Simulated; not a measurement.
# Ba2CoO6W, a composed functional: a self-consistent calculation at fixed positions

Program: an electronic-structure code (development build), plane waves with its own PAW datasets. The cell is disordered. It was generated, and needn't be a real material.

## Input

Lengths are in Å, energies in eV and positions fractional. Keys for the starting density, mixing and convergence are left out.

```yaml
crystal:
  lattice:
    - [4.378207, -0.613237, -0.008528]
    - [0.937732, 5.716521, 1.233046]
    - [0.314592, -0.374141, 5.177524]
  atoms:
    - { symbol: Ba, position: [0.003927, 0.222961, 0.132593] }
    - { symbol: Ba, position: [0.502062, 0.789823, 0.308039] }
    - { symbol: Co, position: [0.217171, 0.40285, 0.611466] }
    - { symbol: O, position: [0.789232, 0.364819, 0.537931] }
    - { symbol: O, position: [0.029891, 0.960467, 0.568659] }
    - { symbol: O, position: [0.115181, 0.898603, 0.872932] }
    - { symbol: O, position: [0.620597, 0.534326, 0.719905] }
    - { symbol: O, position: [0.795802, 0.611452, 0.957135] }
    - { symbol: O, position: [0.401043, 0.521988, 0.985179] }
    - { symbol: W, position: [0.562756, 0.064614, 0.759622] }
kpoints:
  mp_grid: { grid: [4, 3, 4], shift: [0.5, 0.0, 0.5] }
magnetization:
  spin_polarized: false
scf:
  occupations: { method: fermi_dirac, width: 0.0359 }
  lower_state_search: "off"
hamiltonian:
  pseudopotentials: { kind: paw }
  xc: { exchange: { rpw86: 0.33, rpbe: 0.67 }, correlation: lda }
basis:
  ecutwfc: 420
```

## Result

- Free energy: -31198.2683 eV per cell, -3119.8268 eV per atom (its zero depends on the PAW datasets)
- Energy extrapolated to zero smearing: -31198.2454 eV per cell
- Valence electrons: 87
- k-points at the start of the run: 24
- Spin: not polarised

Electrons near each atom are the smooth valence density's integral over a sphere (radii in Å: Ba 1.40, Co 1.39, O 0.95, W 1.40). The spheres may overlap, only waves up to 11 Å⁻¹ are summed, and the values aren't ionic charges.

| Atom | Electrons |
|---|---|
| Ba 1 | 7.64 |
| Ba 2 | 7.61 |
| Co 3 | 16.71 |
| O 4 | 5.71 |
| O 5 | 5.59 |
| O 6 | 5.57 |
| O 7 | 5.67 |
| O 8 | 5.56 |
| O 9 | 5.60 |
| W 10 | 12.30 |

Long-wave Fourier components of the smooth valence density, as its integral over the cell times exp(-iG·r), in electrons:

| h k l | d, Å | Re | Im |
|---|---|---|---|
| 0 1 0 | 5.857 | -8.07 | -7.68 |
| 0 0 1 | 5.133 | -5.54 | 24.1 |
| 1 0 0 | 4.410 | -2.59 | -4.49 |
| 0 1 1 | 4.175 | 9.63 | 6.20 |
| 0 1 -1 | 3.608 | -2.55 | 11.9 |
| 1 1 0 | 3.545 | -1.33 | -1.67 |
| 1 -1 0 | 3.502 | 7.06 | 8.70 |
| 1 0 1 | 3.459 | -0.01 | 1.66 |
| 1 0 -1 | 3.242 | -5.84 | 8.54 |
| 1 1 1 | 3.131 | -8.33 | -7.46 |
| 1 -1 -1 | 2.942 | -4.14 | -9.53 |
| 0 2 0 | 2.929 | 16.2 | 10.2 |
| 1 -1 1 | 2.846 | 6.20 | -5.50 |
| 1 1 -1 | 2.742 | 14.0 | -0.40 |

This state isn't known to be the ground state.
